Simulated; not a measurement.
# IrPb3N, PBE: a self-consistent calculation at fixed positions

Program: an electronic-structure code (development build), plane waves with its own PAW datasets. The cell is a known structure type with other elements put in, then strained and with its atoms displaced. It was generated, and needn't be a real material.

## Input

Lengths are in Å, energies in eV and positions fractional. Keys for the starting density, mixing and convergence are left out.

```yaml
crystal:
  lattice:
    - [4.89293, -0.012119, 0.013431]
    - [-0.012119, 4.796606, 0.03264]
    - [0.013431, 0.03264, 4.817684]
  atoms:
    - { symbol: Ir, position: [0.014545, 0.026993, 0.028939] }
    - { symbol: Pb, position: [0.033625, 0.501343, 0.486177] }
    - { symbol: Pb, position: [0.484214, 0.014093, 0.488517] }
    - { symbol: Pb, position: [0.501106, 0.573408, 0.964013] }
    - { symbol: "N", position: [0.494192, 0.484978, 0.537451] }
kpoints:
  mp_grid: { grid: [4, 4, 4], shift: [0.0, 0.0, 0.0] }
magnetization:
  spin_polarized: false
scf:
  occupations: { method: fermi_dirac }
  lower_state_search: "off"
hamiltonian:
  pseudopotentials: { kind: paw }
  xc: pbe
basis:
  ecutwfc: 420
```

## Result

- Free energy: -48033.5804 eV per cell, -9606.7161 eV per atom (its zero depends on the PAW datasets)
- Energy extrapolated to zero smearing: -48033.5332 eV per cell
- Valence electrons: 64
- k-points at the start of the run: 36
- Spin: not polarised

Electrons near each atom are the smooth valence density's integral over a sphere (radii in Å: Ir 1.40, Pb 1.40, N 1.02). The spheres may overlap, only waves up to 11 Å⁻¹ are summed, and the values aren't ionic charges.

| Atom | Electrons |
|---|---|
| Ir 1 | 15.57 |
| Pb 2 | 11.99 |
| Pb 3 | 12.00 |
| Pb 4 | 12.08 |
| N 5 | 4.81 |

Long-wave Fourier components of the smooth valence density, as its integral over the cell times exp(-iG·r), in electrons:

| h k l | d, Å | Re | Im |
|---|---|---|---|
| 1 0 0 | 4.893 | -1.46 | -4.63 |
| 0 0 1 | 4.817 | -1.51 | -0.85 |
| 0 1 0 | 4.796 | -0.33 | 1.17 |
| 1 0 1 | 3.442 | 6.19 | -3.15 |
| 1 -1 0 | 3.434 | 5.98 | 4.47 |
| 1 0 -1 | 3.423 | 6.91 | 6.60 |
| 0 1 1 | 3.422 | 6.04 | -1.60 |
| 1 1 0 | 3.417 | 5.40 | -4.53 |
| 0 1 -1 | 3.376 | 8.20 | 7.15 |
| 1 1 1 | 2.805 | 25.6 | -5.67 |
| 1 -1 -1 | 2.804 | 26.0 | 2.24 |
| 1 -1 1 | 2.788 | 24.9 | 5.23 |
| 1 1 -1 | 2.769 | 24.7 | -8.67 |
| 2 0 0 | 2.446 | 27.5 | -2.56 |

This state isn't known to be the ground state.
